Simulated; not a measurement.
# Zr2Si2O8, PBE: a self-consistent calculation at fixed positions

Program: an electronic-structure code (development build), plane waves with its own PAW datasets. The cell is disordered. It was generated, and needn't be a real material.

## Input

Lengths are in Å, energies in eV and positions fractional. Keys for the starting density, mixing and convergence are left out.

```yaml
crystal:
  lattice:
    - [5.169506, 0.358649, -0.018235]
    - [0.92645, 5.603561, -0.158343]
    - [0.366197, 0.521288, 5.088255]
  atoms:
    - { symbol: Zr, position: [0.017001, 0.772807, 0.788588] }
    - { symbol: Zr, position: [0.468433, 0.081246, 0.556733] }
    - { symbol: Si, position: [0.660441, 0.190114, 0.029054] }
    - { symbol: Si, position: [0.193387, 0.845881, 0.260826] }
    - { symbol: O, position: [0.613585, 0.828442, 0.127713] }
    - { symbol: O, position: [0.205099, 0.480811, 0.371046] }
    - { symbol: O, position: [0.501668, 0.480953, 0.728233] }
    - { symbol: O, position: [0.09459, 0.229499, 0.214932] }
    - { symbol: O, position: [0.806849, 0.477669, 0.160645] }
    - { symbol: O, position: [0.863136, 0.391876, 0.716621] }
    - { symbol: O, position: [0.395095, 0.534041, 0.06645] }
    - { symbol: O, position: [0.553558, 0.617954, 0.401698] }
kpoints:
  mp_grid: { grid: [4, 3, 4], shift: [0.0, 0.5, 0.0] }
magnetization:
  spin_polarized: false
scf:
  occupations: { method: fermi_dirac, width: 0.0175 }
  lower_state_search: "off"
hamiltonian:
  pseudopotentials: { kind: paw }
  xc: pbe
basis:
  ecutwfc: 420
```

## Result

- Free energy: -14153.8744 eV per cell, -1179.4895 eV per atom (its zero depends on the PAW datasets)
- Energy extrapolated to zero smearing: -14153.8693 eV per cell
- Valence electrons: 80
- k-points at the start of the run: 26
- Spin: not polarised

Electrons near each atom are the smooth valence density's integral over a sphere (radii in Å: Zr 1.40, Si 1.40, O 0.95). The spheres may overlap, only waves up to 11 Å⁻¹ are summed, and the values aren't ionic charges.

| Atom | Electrons |
|---|---|
| Zr 1 | 9.78 |
| Zr 2 | 9.81 |
| Si 3 | 3.27 |
| Si 4 | 3.49 |
| O 5 | 5.49 |
| O 6 | 5.43 |
| O 7 | 5.44 |
| O 8 | 5.40 |
| O 9 | 5.37 |
| O 10 | 5.39 |
| O 11 | 5.49 |
| O 12 | 5.41 |

Long-wave Fourier components of the smooth valence density, as the integral over the cell of the density times exp(-iG·r), in electrons:

| h k l | d, Å | Re | Im |
|---|---|---|---|
| 0 1 0 | 5.515 | -14.5 | 3.06 |
| 0 0 1 | 5.101 | -1.30 | -3.40 |
| 1 0 0 | 5.034 | -7.46 | 0.05 |
| 1 1 0 | 4.224 | -0.78 | -2.25 |
| 0 1 1 | 3.881 | -4.14 | 7.51 |
| 1 0 1 | 3.690 | 1.97 | 7.87 |
| 0 1 -1 | 3.622 | -1.16 | 1.51 |
| 1 0 -1 | 3.485 | 9.30 | 2.01 |
| 1 1 1 | 3.427 | -4.90 | 6.27 |
| 1 -1 0 | 3.359 | 1.41 | 0.25 |
| 1 1 -1 | 3.103 | 14.6 | -7.38 |
| 1 -1 -1 | 2.811 | -11.4 | 7.78 |
| 1 -1 1 | 2.800 | 18.4 | -2.59 |
| 0 2 0 | 2.757 | 7.54 | 1.00 |

This state isn't known to be the ground state.
